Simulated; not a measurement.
# Ni2Tb2, PBE +U: a self-consistent calculation at fixed positions

Program: an electronic-structure code (development build), plane waves with its own PAW datasets. The cell is a known structure type with other elements put in, at an estimated volume. It was generated, and needn't be a real material.

## Input

Lengths are in Å, energies in eV and positions fractional. Keys for the starting density, mixing and convergence are left out.

```yaml
crystal:
  lattice:
    - [3.36381122, 0.0, 0.0]
    - [0.0, 3.36381122, 0.0]
    - [0.0, 0.0, 6.72762244]
  atoms:
    - { symbol: Ni, position: [0.5, 0.5, 0.25], spin: 2.0 }
    - { symbol: Ni, position: [0.5, 0.5, 0.75], spin: -2.0 }
    - { symbol: Tb, position: [0.0, 0.0, 0.0], spin: 6.0 }
    - { symbol: Tb, position: [0.0, 0.0, 0.5], spin: -6.0 }
kpoints:
  mp_grid: { grid: [5, 5, 3], shift: [0.5, 0.5, 0.0] }
magnetization:
  spin_polarized: true
scf:
  occupations: { method: fermi_dirac, width: 0.0494 }
hamiltonian:
  pseudopotentials: { kind: paw }
  xc: pbe
  hubbard:
    projectors: all-electron-ortho-atomic
    sites:
      - { species: Ni, l: d, u_eff: 5.01 }
      - { species: Tb, l: f, u_eff: 2.45 }
basis:
  ecutwfc: 420
```

## Result

- Free energy: -31563.2003 eV per cell, -7890.8001 eV per atom (its zero depends on the PAW datasets)
- Energy extrapolated to zero smearing: -31563.1932 eV per cell
- Valence electrons: 74
- k-points at the start of the run: 38 (the crystal's symmetry wasn't imposed)
- Spin: collinear
- Total spin moment of the cell: about 0.0 μB

Electrons near each atom are the smooth valence density's integral over a sphere (radii in Å: Ni 1.38, Tb 1.40). The spheres may overlap, only waves up to 11 Å⁻¹ are summed, and the values aren't ionic charges. The spin moments are the program's own, from other spheres that don't overlap.

| Atom | Electrons | Spin moment, μB |
|---|---|---|
| Ni 1 | 17.65 | 0.00 |
| Ni 2 | 17.65 | 0.00 |
| Tb 3 | 16.79 | 6.01 |
| Tb 4 | 16.79 | -6.01 |

Long-wave Fourier components of the smooth valence density, as the integral over the cell of the density times exp(-iG·r), in electrons:

| h k l | d, Å | Re | Im |
|---|---|---|---|
| 0 0 2 | 3.364 | -3.99 | 0.00 |
| 0 1 0 | 3.364 | -3.99 | 0.00 |
| 1 0 0 | 3.364 | -3.99 | 0.00 |
| 0 1 2 | 2.379 | 42.6 | 0.00 |
| 0 1 -2 | 2.379 | 42.6 | 0.00 |
| 1 0 2 | 2.379 | 42.6 | 0.00 |
| 1 0 -2 | 2.379 | 42.6 | 0.00 |
| 1 1 0 | 2.379 | 42.6 | 0.00 |
| 1 -1 0 | 2.379 | 42.6 | 0.00 |
| 1 1 2 | 1.942 | -5.76 | 0.00 |
| 1 1 -2 | 1.942 | -5.73 | 0.00 |
| 1 -1 2 | 1.942 | -5.76 | 0.00 |
| 1 -1 -2 | 1.942 | -5.73 | 0.00 |
| 0 0 4 | 1.682 | 29.5 | 0.00 |

This state isn't known to be the ground state. An open f shell has many self-consistent states, and a run often ends in a higher one.
